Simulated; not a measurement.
# Cu2La2Se2O2, PBE: a self-consistent calculation at fixed positions

Program: an electronic-structure code (development build), plane waves with its own PAW datasets. The cell matches entry 1532344 of the Crystallography Open Database, at 1.019 times its volume per atom.

## Input

Lengths are in Å, energies in eV and positions fractional. Keys for the starting density, mixing and convergence are left out.

```yaml
crystal:
  lattice:
    - [4.092377, 0.0, 0.0]
    - [0.0, 4.092377, 0.0]
    - [0.0, 0.0, 8.852133]
  atoms:
    - { symbol: Cu, position: [0.25, 0.75, 0.5], spin: 1, spin_axis: [-0.98086, -0.18224, 0.06853] }
    - { symbol: Cu, position: [0.75, 0.25, 0.5], spin: 1, spin_axis: [-0.49735, -0.71643, 0.48926] }
    - { symbol: La, position: [0.25, 0.25, 0.1398] }
    - { symbol: La, position: [0.75, 0.75, 0.8602] }
    - { symbol: Se, position: [0.25, 0.25, 0.6698] }
    - { symbol: Se, position: [0.75, 0.75, 0.3302] }
    - { symbol: O, position: [0.25, 0.75, 0.0] }
    - { symbol: O, position: [0.75, 0.25, 0.0] }
kpoints:
  mp_grid: { grid: [5, 5, 2], shift: [0.5, 0.5, 0.0] }
magnetization:
  noncollinear: true
  spin_orbit: false
scf:
  occupations: { method: cold, width: 0.0145 }
hamiltonian:
  pseudopotentials: { kind: paw }
  xc: pbe
basis:
  ecutwfc: 420
```

## Result

- Free energy: -37834.6707 eV per cell, -4729.3338 eV per atom (its zero depends on the PAW datasets)
- Energy extrapolated to zero smearing: -37834.6707 eV per cell
- Valence electrons: 104
- k-points at the start of the run: 12
- Spin: spinor wavefunctions, with every site's spin moment under 0.01 μB

Electrons near each atom are the smooth valence density's integral over a sphere (radii in Å: Cu 1.40, La 1.40, Se 1.40, O 0.95). The spheres may overlap, only waves up to 11 Å⁻¹ are summed, and the values aren't ionic charges.

| Atom | Electrons |
|---|---|
| Cu 1 | 18.47 |
| Cu 2 | 18.47 |
| La 3 | 8.27 |
| La 4 | 8.27 |
| Se 5 | 15.17 |
| Se 6 | 15.17 |
| O 7 | 5.70 |
| O 8 | 5.70 |

Long-wave Fourier components of the smooth valence density, as its integral over the cell times exp(-iG·r), in electrons:

| h k l | d, Å | Re | Im |
|---|---|---|---|
| 0 0 1 | 8.852 | -27.4 | 0.00 |
| 0 0 2 | 4.426 | 27.5 | 0.00 |
| 0 1 1 | 3.715 | 13.2 | 0.00 |
| 0 1 -1 | 3.715 | -13.2 | 0.00 |
| 1 0 1 | 3.715 | 13.2 | 0.00 |
| 1 0 -1 | 3.715 | -13.2 | 0.00 |
| 0 1 2 | 3.005 | -26.4 | 0.00 |
| 0 1 -2 | 3.005 | 26.4 | 0.00 |
| 1 0 2 | 3.005 | -26.4 | 0.00 |
| 1 0 -2 | 3.005 | 26.4 | 0.00 |
| 0 0 3 | 2.951 | -5.28 | 0.00 |
| 1 1 0 | 2.894 | 8.74 | 0.00 |
| 1 -1 0 | 2.894 | -8.74 | 0.00 |
| 1 1 1 | 2.751 | -13.9 | 0.00 |

This state isn't known to be the ground state.
